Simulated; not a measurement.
# La2Ni2O2P2F, LDA with spin-orbit coupling: a self-consistent calculation at fixed positions

Program: an electronic-structure code (development build), plane waves with its own PAW datasets. The cell is a crystal's, with a point defect. It was generated, and needn't be a real material.

## Input

Lengths are in Å, energies in eV and positions fractional. Keys for the starting density, mixing and convergence are left out.

```yaml
crystal:
  lattice:
    - [4.136085, 0.001047, -0.001642]
    - [0.001047, 4.135557, 0.000502]
    - [-0.003287, 0.001005, 8.28039]
  atoms:
    - { symbol: La, position: [0.221045, 0.267143, 0.131345] }
    - { symbol: La, position: [0.764191, 0.756403, 0.874518] }
    - { symbol: Ni, position: [0.771229, 0.251168, 0.511674] }
    - { symbol: Ni, position: [0.248598, 0.752488, 0.494257] }
    - { symbol: O, position: [0.778425, 0.240696, 0.020865] }
    - { symbol: O, position: [0.267007, 0.744131, 0.01655] }
    - { symbol: P, position: [0.263558, 0.248695, 0.633641] }
    - { symbol: P, position: [0.755684, 0.742788, 0.373456] }
    - { symbol: F, position: [0.780972, 0.790184, 0.197657] }
kpoints:
  mp_grid: { grid: [4, 4, 2], shift: [0.0, 0.0, 0.5] }
magnetization:
  noncollinear: true
  spin_orbit: true
scf:
  occupations: { method: fermi_dirac }
hamiltonian:
  pseudopotentials: { kind: paw_fr }
  xc: lda
basis:
  ecutwfc: 420
```

## Result

- Free energy: -27074.8288 eV per cell, -3008.3143 eV per atom (its zero depends on the PAW datasets)
- Energy extrapolated to zero smearing: -27074.7778 eV per cell
- Valence electrons: 87
- k-points at the start of the run: 16
- Spin: spinor wavefunctions, with every site's spin moment under 0.01 μB

Electrons near each atom are the smooth valence density's integral over a sphere (radii in Å: La 1.40, Ni 1.38, O 0.95, P 1.39, F 0.96). The spheres may overlap, only waves up to 11 Å⁻¹ are summed, and the values aren't ionic charges.

| Atom | Electrons |
|---|---|
| La 1 | 8.55 |
| La 2 | 8.25 |
| Ni 3 | 17.83 |
| Ni 4 | 17.84 |
| O 5 | 5.77 |
| O 6 | 5.74 |
| P 7 | 4.58 |
| P 8 | 6.63 |
| F 9 | 6.94 |

Long-wave Fourier components of the smooth valence density, as its integral over the cell times exp(-iG·r), in electrons:

| h k l | d, Å | Re | Im |
|---|---|---|---|
| 0 0 1 | 8.280 | -13.8 | -7.14 |
| 0 0 2 | 4.140 | 35.2 | -7.30 |
| 1 0 0 | 4.136 | 5.26 | 5.60 |
| 0 1 0 | 4.136 | 1.22 | 5.70 |
| 1 0 -1 | 3.701 | -0.02 | 3.62 |
| 0 1 1 | 3.700 | 2.91 | 1.18 |
| 0 1 -1 | 3.699 | -2.36 | 2.61 |
| 1 0 1 | 3.699 | -0.54 | 0.43 |
| 1 0 -2 | 2.927 | 5.98 | -2.68 |
| 0 1 2 | 2.926 | -11.8 | -3.64 |
| 0 1 -2 | 2.926 | 10.2 | -2.95 |
| 1 1 0 | 2.925 | 20.0 | -0.25 |
| 1 0 2 | 2.925 | -3.22 | -5.00 |
| 1 -1 0 | 2.924 | -19.5 | 3.99 |

This state isn't known to be the ground state.
